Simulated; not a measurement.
# Ni2Sb2, PBE: a self-consistent calculation at fixed positions

Program: an electronic-structure code (development build), plane waves with its own PAW datasets. The cell is a known structure type with other elements put in, at an estimated volume. It was generated, and needn't be a real material.

## Input

Lengths are in Å, energies in eV and positions fractional. Keys for the starting density, mixing and convergence are left out.

```yaml
crystal:
  lattice:
    - [3.373942, 0.0, 0.0]
    - [0.0, 6.747884, 0.0]
    - [0.0, 0.0, 3.373942]
  atoms:
    - { symbol: Ni, position: [0.0, 0.0, 0.0], spin: 1.25, spin_axis: [-0.93314, 0.34509, 0.10078] }
    - { symbol: Sb, position: [0.5, 0.25, 0.5] }
    - { symbol: Ni, position: [0.0, 0.5, 0.0], spin: 1.25, spin_axis: [0.65107, 0.4827, -0.58576] }
    - { symbol: Sb, position: [0.5, 0.75, 0.5] }
kpoints:
  mp_grid: { grid: [5, 3, 5], shift: [0.0, 0.5, 0.0] }
magnetization:
  noncollinear: true
  spin_orbit: false
scf:
  occupations: { method: methfessel_paxton, width: 0.2879 }
hamiltonian:
  pseudopotentials: { kind: paw }
  xc: pbe
basis:
  ecutwfc: 420
```

## Result

The moments were held by a constraint that the input above leaves out: spin_locking {"lock_directions": true}.

- Free energy: -24647.6379 eV per cell, -6161.9095 eV per atom (its zero depends on the PAW datasets)
- Energy extrapolated to zero smearing: -24647.6396 eV per cell
- Valence electrons: 66
- k-points at the start of the run: 12
- Spin: spinor wavefunctions, with every site's spin moment under 0.01 μB

Electrons near each atom are the smooth valence density's integral over a sphere (radii in Å: Ni 1.38, Sb 1.40). The spheres may overlap, only waves up to 11 Å⁻¹ are summed, and the values aren't ionic charges.

| Atom | Electrons |
|---|---|
| Ni 1 | 17.29 |
| Sb 2 | 13.01 |
| Ni 3 | 17.29 |
| Sb 4 | 13.01 |

Long-wave Fourier components of the smooth valence density, as its integral over the cell times exp(-iG·r), in electrons:

| h k l | d, Å | Re | Im |
|---|---|---|---|
| 0 0 1 | 3.374 | 9.34 | 0.00 |
| 0 2 0 | 3.374 | 9.36 | 0.00 |
| 1 0 0 | 3.374 | 9.34 | 0.00 |
| 0 2 1 | 2.386 | 38.1 | 0.00 |
| 0 2 -1 | 2.386 | 38.1 | 0.00 |
| 1 0 1 | 2.386 | 38.1 | 0.00 |
| 1 0 -1 | 2.386 | 38.1 | 0.00 |
| 1 2 0 | 2.386 | 38.1 | 0.00 |
| 1 -2 0 | 2.386 | 38.1 | 0.00 |
| 1 2 1 | 1.948 | 9.18 | 0.00 |
| 1 2 -1 | 1.948 | 9.18 | 0.00 |
| 1 -2 1 | 1.948 | 9.18 | 0.00 |
| 1 -2 -1 | 1.948 | 9.18 | 0.00 |
| 0 0 2 | 1.687 | 27.4 | 0.00 |
